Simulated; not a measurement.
# ReGd, PBE: a self-consistent calculation at fixed positions

Program: an electronic-structure code (development build), plane waves with its own PAW datasets. The cell is a known structure type with other elements put in, then strained and with its atoms displaced. It was generated, and needn't be a real material.

## Input

Lengths are in Å, energies in eV and positions fractional. Keys for the starting density, mixing and convergence are left out.

```yaml
crystal:
  lattice:
    - [3.513308, 0.151478, 0.028364]
    - [0.151478, 3.558858, 0.062171]
    - [0.028364, 0.062171, 3.533123]
  atoms:
    - { symbol: Re, position: [0.986619, 0.018859, 0.985363] }
    - { symbol: Gd, position: [0.486657, 0.482471, 0.508572] }
kpoints:
  mp_grid: { grid: [5, 5, 5], shift: [0.0, 0.5, 0.5] }
magnetization:
  spin_polarized: false
scf:
  occupations: { method: fermi_dirac }
  lower_state_search: "off"
hamiltonian:
  pseudopotentials: { kind: paw }
  xc: pbe
basis:
  ecutwfc: 420
```

## Result

- Free energy: -20192.3081 eV per cell, -10096.1541 eV per atom (its zero depends on the PAW datasets)
- Energy extrapolated to zero smearing: -20191.9771 eV per cell
- Valence electrons: 33
- k-points at the start of the run: 63
- Spin: not polarised

Electrons near each atom are the smooth valence density's integral over a sphere (radii in Å: Re 1.40, Gd 1.40). The spheres may overlap, only waves up to 11 Å⁻¹ are summed, and the values aren't ionic charges.

| Atom | Electrons |
|---|---|
| Re 1 | 13.41 |
| Gd 2 | 16.04 |

Long-wave Fourier components of the smooth valence density, as its integral over the cell times exp(-iG·r), in electrons:

| h k l | d, Å | Re | Im |
|---|---|---|---|
| 0 1 0 | 3.547 | -2.34 | -2.49 |
| 0 0 1 | 3.531 | -2.36 | 1.55 |
| 1 0 0 | 3.503 | -2.34 | -0.19 |
| 1 1 0 | 2.606 | 16.0 | 1.53 |
| 0 1 1 | 2.546 | 15.6 | 0.32 |
| 1 0 1 | 2.505 | 15.2 | 1.41 |
| 1 0 -1 | 2.470 | 15.0 | 1.14 |
| 0 1 -1 | 2.461 | 14.7 | 0.07 |
| 1 -1 0 | 2.393 | 14.3 | 1.01 |
| 1 1 1 | 2.133 | -2.05 | -0.71 |
| 1 1 -1 | 2.062 | -1.91 | -2.29 |
| 1 -1 -1 | 1.994 | -2.06 | 0.32 |
| 1 -1 1 | 1.969 | -2.20 | 1.78 |
| 0 2 0 | 1.774 | 8.56 | 0.35 |

This state isn't known to be the ground state.
